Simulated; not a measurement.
# O2, PBE: a self-consistent calculation at fixed positions

Program: an electronic-structure code (development build), plane waves with its own PAW datasets. The system is an isolated atom, molecule or cluster in a periodic box.

## Input

Lengths are in Å, energies in eV and positions fractional. Keys for the starting density, mixing and convergence are left out.

```yaml
crystal:
  lattice:
    - [8.582766, 0.0, 0.0]
    - [0.0, 9.741736, 0.0]
    - [0.0, 0.0, 10.117823]
  atoms:
    - { symbol: O, position: [0.005772, 0.201281, 0.504133] }
    - { symbol: O, position: [0.024622, 0.065718, 0.570026] }
kpoints:
  mp_grid: { grid: [1, 1, 1], shift: [0.0, 0.0, 0.0] }
magnetization:
  spin_polarized: false
scf:
  occupations: { method: fermi_dirac }
  lower_state_search: "off"
hamiltonian:
  pseudopotentials: { kind: paw }
  xc: pbe
basis:
  ecutwfc: 420
```

## Result

- Free energy: -1127.6477 eV per cell, -563.8239 eV per atom (its zero depends on the PAW datasets)
- Energy extrapolated to zero smearing: -1127.5091 eV per cell
- Valence electrons: 12
- k-points at the start of the run: 1
- Spin: not polarised

Electrons near each atom are the smooth valence density's integral over a sphere (radii in Å: O 0.95). The spheres may overlap, only waves up to 11 Å⁻¹ are summed, and the values aren't ionic charges.

| Atom | Electrons |
|---|---|
| O 1 | 5.28 |
| O 2 | 5.28 |

Long-wave Fourier components of the smooth valence density, as its integral over the cell times exp(-iG·r), in electrons:

| h k l | d, Å | Re | Im |
|---|---|---|---|
| 0 0 1 | 10.118 | -11.0 | 2.62 |
| 0 1 0 | 9.742 | 7.04 | -7.84 |
| 1 0 0 | 8.583 | 11.4 | -1.09 |
| 0 1 1 | 7.018 | -5.22 | 9.57 |
| 0 1 -1 | 7.018 | -7.42 | 5.14 |
| 1 0 1 | 6.545 | -10.1 | 3.44 |
| 1 0 -1 | 6.545 | -10.8 | -1.50 |
| 1 1 0 | 6.440 | 6.12 | -8.29 |
| 1 -1 0 | 6.440 | 7.19 | 6.61 |
| 1 1 1 | 5.433 | -4.13 | 9.68 |
| 1 1 -1 | 5.433 | -6.86 | 5.79 |
| 1 -1 1 | 5.433 | -7.18 | -4.02 |
| 1 -1 -1 | 5.433 | -5.75 | -8.50 |
| 0 0 2 | 5.059 | 8.58 | -4.32 |

This state isn't known to be the ground state.
